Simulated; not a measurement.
# CdBiS2, PBE: a self-consistent calculation at fixed positions

Program: an electronic-structure code (development build), plane waves with its own PAW datasets. The cell is a known structure type with other elements put in, then strained and with its atoms displaced. It was generated, and needn't be a real material.

## Input

Lengths are in Å, energies in eV and positions fractional. Keys for the starting density, mixing and convergence are left out.

```yaml
crystal:
  lattice:
    - [1.880502, 3.271778, -0.071798]
    - [-1.777787, 3.212476, 0.009094]
    - [-0.151131, -0.067636, 6.957139]
  atoms:
    - { symbol: Cd, position: [0.00729, 0.010792, 0.001379] }
    - { symbol: Bi, position: [0.966517, 0.016144, 0.49535] }
    - { symbol: S, position: [0.348476, 0.317359, 0.241016] }
    - { symbol: S, position: [0.662083, 0.671183, 0.75122] }
kpoints:
  mp_grid: { grid: [6, 6, 3], shift: [0.5, 0.5, 0.5] }
magnetization:
  spin_polarized: false
scf:
  occupations: { method: fermi_dirac }
  lower_state_search: "off"
hamiltonian:
  pseudopotentials: { kind: paw }
  xc: pbe
basis:
  ecutwfc: 420
```

## Result

- Free energy: -22455.5310 eV per cell, -5613.8828 eV per atom (its zero depends on the PAW datasets)
- Energy extrapolated to zero smearing: -22455.5113 eV per cell
- Valence electrons: 47
- k-points at the start of the run: 54
- Spin: not polarised

Electrons near each atom are the smooth valence density's integral over a sphere (radii in Å: Cd 1.40, Bi 1.40, S 1.32). The spheres may overlap, only waves up to 11 Å⁻¹ are summed, and the values aren't ionic charges.

| Atom | Electrons |
|---|---|
| Cd 1 | 18.72 |
| Bi 2 | 12.78 |
| S 3 | 5.39 |
| S 4 | 5.35 |

Long-wave Fourier components of the smooth valence density, as its integral over the cell times exp(-iG·r), in electrons:

| h k l | d, Å | Re | Im |
|---|---|---|---|
| 0 0 1 | 6.951 | 5.70 | -0.52 |
| 0 0 2 | 3.476 | 17.1 | -0.05 |
| 1 1 0 | 3.240 | 19.4 | -0.69 |
| 1 0 0 | 3.227 | 19.0 | 1.21 |
| 0 1 0 | 3.141 | 19.5 | -1.85 |
| 1 0 -1 | 2.981 | 9.95 | -2.14 |
| 1 1 -1 | 2.958 | 1.03 | -1.90 |
| 1 1 1 | 2.917 | 9.83 | -2.54 |
| 0 1 1 | 2.893 | 1.09 | -0.75 |
| 1 0 1 | 2.875 | 1.60 | -2.43 |
| 0 1 -1 | 2.833 | 9.78 | 0.24 |
| 1 0 -2 | 2.423 | 19.3 | 0.43 |
| 1 1 -2 | 2.392 | 18.6 | -0.85 |
| 0 1 2 | 2.364 | 18.1 | -1.09 |

This state isn't known to be the ground state.
